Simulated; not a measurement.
# Th4Se12Mn4, r2SCAN: a self-consistent calculation at fixed positions

Program: an electronic-structure code (development build), plane waves with its own PAW datasets. The cell is a crystal's, with a point defect. It was generated, and needn't be a real material.

## Input

Lengths are in Å, energies in eV and positions fractional. Keys for the starting density, mixing and convergence are left out.

```yaml
crystal:
  lattice:
    - [7.949274, -0.18428, -0.016553]
    - [2.133574, -6.520744, -0.033453]
    - [0.019073, -0.042561, -9.232967]
  atoms:
    - { symbol: Th, position: [0.345483, 0.543569, 0.747187] }
    - { symbol: Th, position: [0.853617, 0.519758, 0.737952] }
    - { symbol: Th, position: [0.098386, 0.506335, 0.241275] }
    - { symbol: Th, position: [0.620579, 0.537414, 0.276411] }
    - { symbol: Se, position: [0.03835, 0.85404, 0.734821] }
    - { symbol: Se, position: [0.567795, 0.83203, 0.763523] }
    - { symbol: Se, position: [0.453199, 0.146908, 0.240667] }
    - { symbol: Se, position: [0.928096, 0.160126, 0.223105] }
    - { symbol: Mn, position: [0.014633, 0.020752, 0.995681] }
    - { symbol: Mn, position: [0.476692, 0.050692, 0.975383] }
    - { symbol: Mn, position: [0.974051, 0.027813, 0.494798] }
    - { symbol: Se, position: [0.495656, 0.953323, 0.50144] }
    - { symbol: Se, position: [0.195719, 0.255986, 0.93388] }
    - { symbol: Se, position: [0.639052, 0.351677, 0.941165] }
    - { symbol: Se, position: [0.317147, 0.734176, 0.436117] }
    - { symbol: Se, position: [0.814165, 0.742068, 0.447052] }
    - { symbol: Se, position: [0.286559, 0.723763, 0.049551] }
    - { symbol: Mn, position: [0.841942, 0.706497, 0.044826] }
    - { symbol: Se, position: [0.1811, 0.296555, 0.544689] }
    - { symbol: Se, position: [0.628821, 0.351111, 0.553116] }
kpoints:
  mp_grid: { grid: [3, 3, 2], shift: [0.0, 0.5, 0.5] }
magnetization:
  spin_polarized: false
scf:
  occupations: { method: fermi_dirac }
  lower_state_search: "off"
hamiltonian:
  pseudopotentials: { kind: paw }
  xc: r2scan
basis:
  ecutwfc: 500
```

## Result

- Free energy: -134339.7812 eV per cell, -6716.9891 eV per atom (its zero depends on the PAW datasets)
- Energy extrapolated to zero smearing: -134339.4188 eV per cell
- Valence electrons: 300
- k-points at the start of the run: 9
- Spin: not polarised

Electrons near each atom are the smooth valence density's integral over a sphere (radii in Å: Th 1.40, Se 1.40, Mn 1.40). The spheres may overlap, only waves up to 11 Å⁻¹ are summed, and the values aren't ionic charges.

| Atom | Electrons |
|---|---|
| Th 1 | 8.57 |
| Th 2 | 8.59 |
| Th 3 | 8.53 |
| Th 4 | 8.51 |
| Se 5 | 15.24 |
| Se 6 | 15.34 |
| Se 7 | 15.02 |
| Se 8 | 15.17 |
| Mn 9 | 14.33 |
| Mn 10 | 14.38 |
| Mn 11 | 14.03 |
| Se 12 | 14.98 |
| Se 13 | 15.22 |
| Se 14 | 15.09 |
| Se 15 | 15.20 |
| Se 16 | 15.20 |
| Se 17 | 15.13 |
| Mn 18 | 14.19 |
| Se 19 | 15.04 |
| Se 20 | 15.22 |

Long-wave Fourier components of the smooth valence density, as its integral over the cell times exp(-iG·r), in electrons:

| h k l | d, Å | Re | Im |
|---|---|---|---|
| 0 0 1 | 9.233 | -0.85 | 3.78 |
| 1 0 0 | 7.498 | -4.19 | -3.92 |
| 0 1 0 | 6.469 | 20.7 | 6.65 |
| 1 1 0 | 5.981 | 0.79 | -6.51 |
| 1 0 1 | 5.823 | 5.41 | -11.7 |
| 1 0 -1 | 5.817 | 3.84 | -2.67 |
| 0 1 1 | 5.321 | -9.54 | -14.0 |
| 0 1 -1 | 5.276 | 13.6 | -7.72 |
| 1 1 1 | 5.041 | 2.09 | 1.02 |
| 1 1 -1 | 4.999 | -0.04 | 4.49 |
| 0 0 2 | 4.616 | 52.5 | 5.69 |
| 1 -1 0 | 4.248 | 13.6 | -10.8 |
| 1 0 2 | 3.933 | -2.21 | -22.4 |
| 1 0 -2 | 3.929 | -2.95 | 4.33 |

This state isn't known to be the ground state.
